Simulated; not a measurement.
# Si2Os3Lu, PBE: a self-consistent calculation at fixed positions

Program: an electronic-structure code (development build), plane waves with its own PAW datasets. The cell is a known structure type with other elements put in, then strained and with its atoms displaced. It was generated, and needn't be a real material.

## Input

Lengths are in Å, energies in eV and positions fractional. Keys for the starting density, mixing and convergence are left out.

```yaml
crystal:
  lattice:
    - [5.836137, -0.114917, 0.063963]
    - [-3.017589, 5.215019, -0.006448]
    - [0.035927, 0.016561, 3.241838]
  atoms:
    - { symbol: Si, position: [0.318779, 0.645023, 0.001118] }
    - { symbol: Si, position: [0.65517, 0.350522, 0.02927] }
    - { symbol: Os, position: [0.51611, 0.97632, 0.498918] }
    - { symbol: Os, position: [0.519141, 0.522898, 0.472848] }
    - { symbol: Os, position: [0.0435, 0.53586, 0.470462] }
    - { symbol: Lu, position: [0.037763, 0.021432, 0.06304] }
kpoints:
  mp_grid: { grid: [4, 4, 6], shift: [0.0, 0.0, 0.5] }
magnetization:
  spin_polarized: false
scf:
  occupations: { method: fermi_dirac }
  lower_state_search: "off"
hamiltonian:
  pseudopotentials: { kind: paw }
  xc: pbe
basis:
  ecutwfc: 420
```

## Result

- Free energy: -50156.9033 eV per cell, -8359.4839 eV per atom (its zero depends on the PAW datasets)
- Energy extrapolated to zero smearing: -50156.8411 eV per cell
- Valence electrons: 81
- k-points at the start of the run: 48
- Spin: not polarised

Electrons near each atom are the smooth valence density's integral over a sphere (radii in Å: Si 1.40, Os 1.40, Lu 1.40). The spheres may overlap, only waves up to 11 Å⁻¹ are summed, and the values aren't ionic charges.

| Atom | Electrons |
|---|---|
| Si 1 | 5.43 |
| Si 2 | 4.32 |
| Os 3 | 15.05 |
| Os 4 | 15.37 |
| Os 5 | 15.42 |
| Lu 6 | 22.75 |

Long-wave Fourier components of the smooth valence density, as its integral over the cell times exp(-iG·r), in electrons:

| h k l | d, Å | Re | Im |
|---|---|---|---|
| 1 -1 0 | 5.163 | 6.60 | 1.87 |
| 0 1 0 | 5.154 | 5.36 | 3.85 |
| 1 0 0 | 4.993 | 4.98 | -5.90 |
| 0 0 1 | 3.241 | -10.0 | -10.9 |
| 1 -2 0 | 3.013 | 10.8 | 4.37 |
| 2 -1 0 | 2.916 | 8.78 | -4.52 |
| 1 1 0 | 2.911 | 9.51 | -4.31 |
| 1 -1 1 | 2.763 | 21.6 | -10.2 |
| 0 1 1 | 2.757 | 21.3 | -9.44 |
| 1 0 1 | 2.749 | 20.6 | -9.23 |
| 0 1 -1 | 2.731 | 22.0 | -2.96 |
| 1 -1 -1 | 2.727 | 22.7 | 1.85 |
| 1 0 -1 | 2.689 | 23.4 | 2.77 |
| 2 -2 0 | 2.582 | 36.2 | -7.47 |

This state isn't known to be the ground state.
